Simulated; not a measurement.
# LiGa2Se4, r2SCAN: a self-consistent calculation at fixed positions

Program: an electronic-structure code (development build), plane waves with its own PAW datasets. The cell is a known structure type with other elements put in, then strained and with its atoms displaced. It was generated, and needn't be a real material.

## Input

Lengths are in Å, energies in eV and positions fractional. Keys for the starting density, mixing and convergence are left out.

```yaml
crystal:
  lattice:
    - [-0.161724, 5.441718, -0.127032]
    - [5.391424, -0.161724, 0.076168]
    - [2.544087, 2.758016, -5.179734]
  atoms:
    - { symbol: Li, position: [0.001029, 0.059365, 0.983928] }
    - { symbol: Ga, position: [0.510841, 0.51085, 0.987866] }
    - { symbol: Ga, position: [0.72029, 0.231236, 0.493918] }
    - { symbol: Se, position: [0.377633, 0.414196, 0.75531] }
    - { symbol: Se, position: [0.59755, 0.140139, 0.269251] }
    - { symbol: Se, position: [0.900889, 0.872106, 0.698428] }
    - { symbol: Se, position: [0.150962, 0.608753, 0.25768] }
kpoints:
  mp_grid: { grid: [4, 4, 4], shift: [0.0, 0.0, 0.0] }
magnetization:
  spin_polarized: false
scf:
  occupations: { method: fermi_dirac }
  lower_state_search: "off"
hamiltonian:
  pseudopotentials: { kind: paw }
  xc: r2scan
basis:
  ecutwfc: 500
```

## Result

- Free energy: -29700.9816 eV per cell, -4242.9974 eV per atom (its zero depends on the PAW datasets)
- Energy extrapolated to zero smearing: -29700.9098 eV per cell
- Valence electrons: 93
- k-points at the start of the run: 36
- Spin: not polarised

Electrons near each atom are the smooth valence density's integral over a sphere (radii in Å: Li 1.40, Ga 1.40, Se 1.40). The spheres may overlap, only waves up to 11 Å⁻¹ are summed, and the values aren't ionic charges.

| Atom | Electrons |
|---|---|
| Li 1 | 3.06 |
| Ga 2 | 12.80 |
| Ga 3 | 12.61 |
| Se 4 | 15.35 |
| Se 5 | 15.45 |
| Se 6 | 15.13 |
| Se 7 | 15.14 |

Long-wave Fourier components of the smooth valence density, as its integral over the cell times exp(-iG·r), in electrons:

| h k l | d, Å | Re | Im |
|---|---|---|---|
| 0 0 1 | 5.149 | -3.92 | 0.05 |
| 1 0 1 | 4.895 | -10.4 | -10.0 |
| 0 1 0 | 4.822 | -11.6 | -10.0 |
| 0 1 1 | 4.721 | -18.3 | 6.73 |
| 1 0 0 | 4.717 | -12.5 | 6.63 |
| 1 -1 0 | 3.940 | 2.39 | 0.67 |
| 1 1 1 | 3.715 | 3.18 | -5.03 |
| 1 -1 1 | 3.210 | 18.4 | 47.2 |
| 1 -1 -1 | 3.054 | 19.4 | -41.4 |
| 1 1 2 | 3.032 | 17.5 | -38.6 |
| 1 1 0 | 2.994 | 23.5 | 43.9 |
| 1 0 2 | 2.962 | -2.67 | 5.97 |
| 0 1 -1 | 2.929 | -7.69 | 7.91 |
| 0 1 2 | 2.861 | 5.86 | -13.2 |

This state isn't known to be the ground state.
